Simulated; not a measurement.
# Al2Si4Lu4, a composed functional: a self-consistent calculation at fixed positions

Program: an electronic-structure code (development build), plane waves with its own PAW datasets. The cell is a known structure type with other elements put in, then strained and with its atoms displaced. It was generated, and needn't be a real material.

## Input

Lengths are in Å, energies in eV and positions fractional. Keys for the starting density, mixing and convergence are left out.

```yaml
crystal:
  lattice:
    - [6.889144, 0.038153, 0.049222]
    - [0.038153, 6.924293, 0.038425]
    - [0.030748, 0.024004, 4.258518]
  atoms:
    - { symbol: Al, position: [0.004658, 0.027865, 0.974732] }
    - { symbol: Al, position: [0.486128, 0.495829, 0.005874] }
    - { symbol: Si, position: [0.377381, 0.88628, 0.077285] }
    - { symbol: Si, position: [0.154372, 0.392668, 0.056099] }
    - { symbol: Si, position: [0.620639, 0.133027, 0.947462] }
    - { symbol: Si, position: [0.894802, 0.618223, 0.058299] }
    - { symbol: Lu, position: [0.149496, 0.68024, 0.599096] }
    - { symbol: Lu, position: [0.351219, 0.176995, 0.471772] }
    - { symbol: Lu, position: [0.835381, 0.342056, 0.544272] }
    - { symbol: Lu, position: [0.66112, 0.796117, 0.513773] }
kpoints:
  mp_grid: { grid: [2, 2, 3], shift: [0, 0, 0] }
magnetization:
  spin_polarized: false
scf:
  occupations: { method: cold, width: 0.1567 }
hamiltonian:
  pseudopotentials: { kind: paw }
  xc:
    exchange: hjs_pbesol
    correlation: pbesol
    exx: { coeff: 0.24, omega: 0.155 }
basis:
  ecutwfc: 420
```

## Result

The hybrid ran on the mesh above. Its free energy and density were then corrected to a 3×3×4 mesh, by adding the change that a PBEsol run showed between the two meshes.

- Free energy: -62132.2827 eV per cell, -6213.2283 eV per atom (its zero depends on the PAW datasets)
- Valence electrons: 122
- k-points at the start of the run: 8
- Spin: not polarised

Electrons near each atom are the smooth valence density's integral over a sphere (radii in Å: Al 1.40, Si 1.40, Lu 1.40). The spheres may overlap, only waves up to 11 Å⁻¹ are summed, and the values aren't ionic charges.

| Atom | Electrons |
|---|---|
| Al 1 | 1.91 |
| Al 2 | 2.10 |
| Si 3 | 3.46 |
| Si 4 | 3.61 |
| Si 5 | 3.47 |
| Si 6 | 3.55 |
| Lu 7 | 22.97 |
| Lu 8 | 23.00 |
| Lu 9 | 22.93 |
| Lu 10 | 22.88 |

Long-wave Fourier components of the smooth valence density, as its integral over the cell times exp(-iG·r), in electrons:

| h k l | d, Å | Re | Im |
|---|---|---|---|
| 0 1 0 | 6.924 | -5.92 | 2.41 |
| 1 0 0 | 6.888 | -0.81 | 1.21 |
| 1 1 0 | 4.910 | -23.7 | -1.52 |
| 1 -1 0 | 4.857 | -20.2 | -7.91 |
| 0 0 1 | 4.258 | -65.4 | 13.9 |
| 1 0 1 | 3.645 | 1.86 | 5.26 |
| 0 1 1 | 3.645 | -6.68 | -8.07 |
| 0 1 -1 | 3.609 | 11.8 | 7.39 |
| 1 0 -1 | 3.599 | 3.29 | -14.5 |
| 0 2 0 | 3.462 | -43.9 | -2.20 |
| 2 0 0 | 3.444 | -26.3 | -0.16 |
| 1 1 1 | 3.246 | 14.0 | 14.9 |
| 1 -1 1 | 3.205 | 8.47 | -9.47 |
| 1 -1 -1 | 3.198 | 12.1 | 21.0 |

This state isn't known to be the ground state.
